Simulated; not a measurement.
# Co4P4Se4, r2SCAN: a self-consistent calculation at fixed positions

Program: an electronic-structure code (development build), plane waves with its own PAW datasets. The cell is a known structure type with other elements put in, then strained and with its atoms displaced. It was generated, and needn't be a real material.

## Input

Lengths are in Å, energies in eV and positions fractional. Keys for the starting density, mixing and convergence are left out.

```yaml
crystal:
  lattice:
    - [5.846963, 0.028444, -0.007511]
    - [0.028444, 5.784227, 0.035045]
    - [-0.007511, 0.035045, 5.887459]
  atoms:
    - { symbol: Co, position: [0.022853, 0.03268, 0.00485] }
    - { symbol: Co, position: [0.520113, 0.960614, 0.525476] }
    - { symbol: Co, position: [0.493128, 0.504792, 0.023403] }
    - { symbol: Co, position: [0.008065, 0.483352, 0.441575] }
    - { symbol: P, position: [0.636605, 0.66454, 0.619471] }
    - { symbol: P, position: [0.894497, 0.401201, 0.114657] }
    - { symbol: P, position: [0.12038, 0.880237, 0.33622] }
    - { symbol: P, position: [0.415125, 0.141493, 0.917261] }
    - { symbol: Se, position: [0.396449, 0.379815, 0.375406] }
    - { symbol: Se, position: [0.12083, 0.593448, 0.871778] }
    - { symbol: Se, position: [0.931067, 0.0923, 0.668229] }
    - { symbol: Se, position: [0.611973, 0.880479, 0.146741] }
kpoints:
  mp_grid: { grid: [3, 3, 3], shift: [0.0, 0.5, 0.0] }
magnetization:
  spin_polarized: false
scf:
  occupations: { method: fermi_dirac }
  lower_state_search: "off"
hamiltonian:
  pseudopotentials: { kind: paw }
  xc: r2scan
basis:
  ecutwfc: 500
```

## Result

- Free energy: -45475.8761 eV per cell, -3789.6563 eV per atom (its zero depends on the PAW datasets)
- Energy extrapolated to zero smearing: -45475.8429 eV per cell
- Valence electrons: 152
- k-points at the start of the run: 14
- Spin: not polarised

Electrons near each atom are the smooth valence density's integral over a sphere (radii in Å: Co 1.39, P 1.39, Se 1.40). The spheres may overlap, only waves up to 11 Å⁻¹ are summed, and the values aren't ionic charges.

| Atom | Electrons |
|---|---|
| Co 1 | 17.22 |
| Co 2 | 17.07 |
| Co 3 | 17.00 |
| Co 4 | 16.83 |
| P 5 | 4.88 |
| P 6 | 4.82 |
| P 7 | 4.40 |
| P 8 | 4.53 |
| Se 9 | 15.13 |
| Se 10 | 15.14 |
| Se 11 | 15.24 |
| Se 12 | 15.18 |

Long-wave Fourier components of the smooth valence density, as its integral over the cell times exp(-iG·r), in electrons:

| h k l | d, Å | Re | Im |
|---|---|---|---|
| 0 0 1 | 5.887 | 3.81 | -5.88 |
| 1 0 0 | 5.847 | 1.00 | -4.30 |
| 0 1 0 | 5.784 | -0.52 | 0.20 |
| 1 0 -1 | 4.154 | 1.84 | -22.7 |
| 0 1 1 | 4.151 | -0.53 | 18.7 |
| 1 0 1 | 4.143 | 3.43 | 17.6 |
| 1 1 0 | 4.132 | -3.08 | 10.8 |
| 0 1 -1 | 4.101 | -1.72 | -0.29 |
| 1 -1 0 | 4.092 | 6.22 | 28.4 |
| 1 1 1 | 3.393 | 33.1 | 12.3 |
| 1 -1 -1 | 3.376 | 30.1 | 5.28 |
| 1 1 -1 | 3.372 | 32.0 | -14.8 |
| 1 -1 1 | 3.344 | 24.9 | -8.73 |
| 0 0 2 | 2.944 | 37.1 | 1.61 |

This state isn't known to be the ground state.
